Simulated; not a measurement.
# LaB2Au2, PBE0 with spin-orbit coupling: a self-consistent calculation at fixed positions

Program: an electronic-structure code (development build), plane waves with its own PAW datasets. The cell is a known structure type with other elements put in, at an estimated volume. It was generated, and needn't be a real material.

## Input

Lengths are in Å, energies in eV and positions fractional. Keys for the starting density, mixing and convergence are left out.

```yaml
crystal:
  lattice:
    - [0.0, 4.095359, 0.0]
    - [4.095359, 0.0, 0.0]
    - [2.04768, 2.04768, -4.806405]
  atoms:
    - { symbol: La, position: [0.0, 0.0, 0.0] }
    - { symbol: B, position: [0.39, 0.39, 0.22] }
    - { symbol: B, position: [0.61, 0.61, 0.78] }
    - { symbol: Au, position: [0.75, 0.25, 0.5] }
    - { symbol: Au, position: [0.25, 0.75, 0.5] }
kpoints:
  mp_grid: { grid: [3, 3, 2], shift: [0, 0, 0] }
magnetization:
  noncollinear: true
  spin_orbit: true
scf:
  occupations: { method: fermi_dirac }
hamiltonian:
  pseudopotentials: { kind: paw_fr }
  xc: pbe0
basis:
  ecutwfc: 420
```

## Result

The hybrid ran on the mesh above. Its free energy and density were then corrected to a 5×5×4 mesh, by adding the change that a PBE run showed between the two meshes.

- Free energy: -32889.3293 eV per cell, -6577.8659 eV per atom (its zero depends on the PAW datasets)
- Valence electrons: 55
- k-points at the start of the run: 8
- Spin: spinor wavefunctions, with every site's spin moment under 0.01 μB

Electrons near each atom are the smooth valence density's integral over a sphere (radii in Å: La 1.40, B 1.15, Au 1.40). The spheres may overlap, only waves up to 11 Å⁻¹ are summed, and the values aren't ionic charges.

| Atom | Electrons |
|---|---|
| La 1 | 8.21 |
| B 2 | 2.48 |
| B 3 | 2.48 |
| Au 4 | 18.04 |
| Au 5 | 18.04 |

Long-wave Fourier components of the smooth valence density, as its integral over the cell times exp(-iG·r), in electrons:

| h k l | d, Å | Re | Im |
|---|---|---|---|
| 0 0 1 | 4.806 | -23.1 | 0.00 |
| 0 1 1 | 3.768 | 2.75 | 0.00 |
| 1 0 1 | 3.768 | 2.75 | 0.00 |
| 0 1 0 | 3.768 | 2.75 | 0.00 |
| 1 0 0 | 3.768 | 2.75 | 0.00 |
| 1 1 1 | 2.896 | -16.5 | 0.00 |
| 1 -1 0 | 2.896 | -16.5 | 0.00 |
| 0 1 2 | 2.524 | 3.58 | 0.00 |
| 1 0 2 | 2.524 | 3.58 | 0.00 |
| 0 1 -1 | 2.524 | 3.59 | 0.00 |
| 1 0 -1 | 2.524 | 3.59 | 0.00 |
| 1 1 0 | 2.480 | 22.2 | 0.00 |
| 1 1 2 | 2.480 | 22.2 | 0.00 |
| 1 -1 1 | 2.480 | 22.2 | 0.00 |

This state isn't known to be the ground state.
